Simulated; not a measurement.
# Li2SnSeO6, PBE: a self-consistent calculation at fixed positions

Program: an electronic-structure code (development build), plane waves with its own PAW datasets. The cell is a known structure type with other elements put in, at an estimated volume. It was generated, and needn't be a real material.

## Input

Lengths are in Å, energies in eV and positions fractional. Keys for the starting density, mixing and convergence are left out.

```yaml
crystal:
  lattice:
    - [2.510601, 4.348486, 0.0]
    - [-2.510601, 4.348486, 0.0]
    - [0.0, -2.89899, 4.802434]
  atoms:
    - { symbol: Li, position: [0.30167, 0.30167, 0.90501] }
    - { symbol: Li, position: [0.03233, 0.03233, 0.09699] }
    - { symbol: Sn, position: [0.50701, 0.50701, 0.52103] }
    - { symbol: Se, position: [0.82695, 0.82695, 0.48085] }
    - { symbol: O, position: [0.873, 0.617, 0.725] }
    - { symbol: O, position: [0.235, 0.873, 0.725] }
    - { symbol: O, position: [0.617, 0.235, 0.725] }
    - { symbol: O, position: [0.103, 0.455, 0.275] }
    - { symbol: O, position: [0.717, 0.103, 0.275] }
    - { symbol: O, position: [0.455, 0.717, 0.275] }
kpoints:
  mp_grid: { grid: [4, 4, 4], shift: [0.0, 0.0, 0.5] }
magnetization:
  spin_polarized: false
scf:
  occupations: { method: fermi_dirac }
  lower_state_search: "off"
hamiltonian:
  pseudopotentials: { kind: paw }
  xc: pbe
basis:
  ecutwfc: 420
```

## Result

- Free energy: -15303.5565 eV per cell, -1530.3556 eV per atom (its zero depends on the PAW datasets)
- Energy extrapolated to zero smearing: -15303.5563 eV per cell
- Valence electrons: 72
- k-points at the start of the run: 12
- Spin: not polarised

Electrons near each atom are the smooth valence density's integral over a sphere (radii in Å: Li 1.40, Sn 1.40, Se 1.40, O 0.95). The spheres may overlap, only waves up to 11 Å⁻¹ are summed, and the values aren't ionic charges.

| Atom | Electrons |
|---|---|
| Li 1 | 3.04 |
| Li 2 | 3.08 |
| Sn 3 | 13.95 |
| Se 4 | 16.08 |
| O 5 | 5.76 |
| O 6 | 5.76 |
| O 7 | 5.76 |
| O 8 | 5.74 |
| O 9 | 5.74 |
| O 10 | 5.74 |

Long-wave Fourier components of the smooth valence density, as its integral over the cell times exp(-iG·r), in electrons:

| h k l | d, Å | Re | Im |
|---|---|---|---|
| 0 0 1 | 4.802 | -24.9 | -0.14 |
| 0 1 0 | 4.163 | -4.44 | 11.4 |
| 1 0 0 | 4.163 | -4.44 | 11.4 |
| 1 1 -1 | 4.163 | -4.44 | -11.4 |
| 1 0 -1 | 3.723 | 4.63 | -11.7 |
| 1 1 0 | 3.723 | 4.63 | 11.7 |
| 0 1 -1 | 3.723 | 4.63 | -11.7 |
| 0 1 1 | 2.774 | 4.65 | -12.2 |
| 1 0 1 | 2.774 | 4.65 | -12.2 |
| 1 1 -2 | 2.774 | 4.65 | 12.2 |
| 1 2 -1 | 2.511 | 8.43 | 0.07 |
| 1 -1 0 | 2.511 | 8.43 | 0.07 |
| 2 1 -1 | 2.511 | 8.43 | -0.07 |
| 0 1 -2 | 2.402 | -0.54 | 5.42 |

This state isn't known to be the ground state.
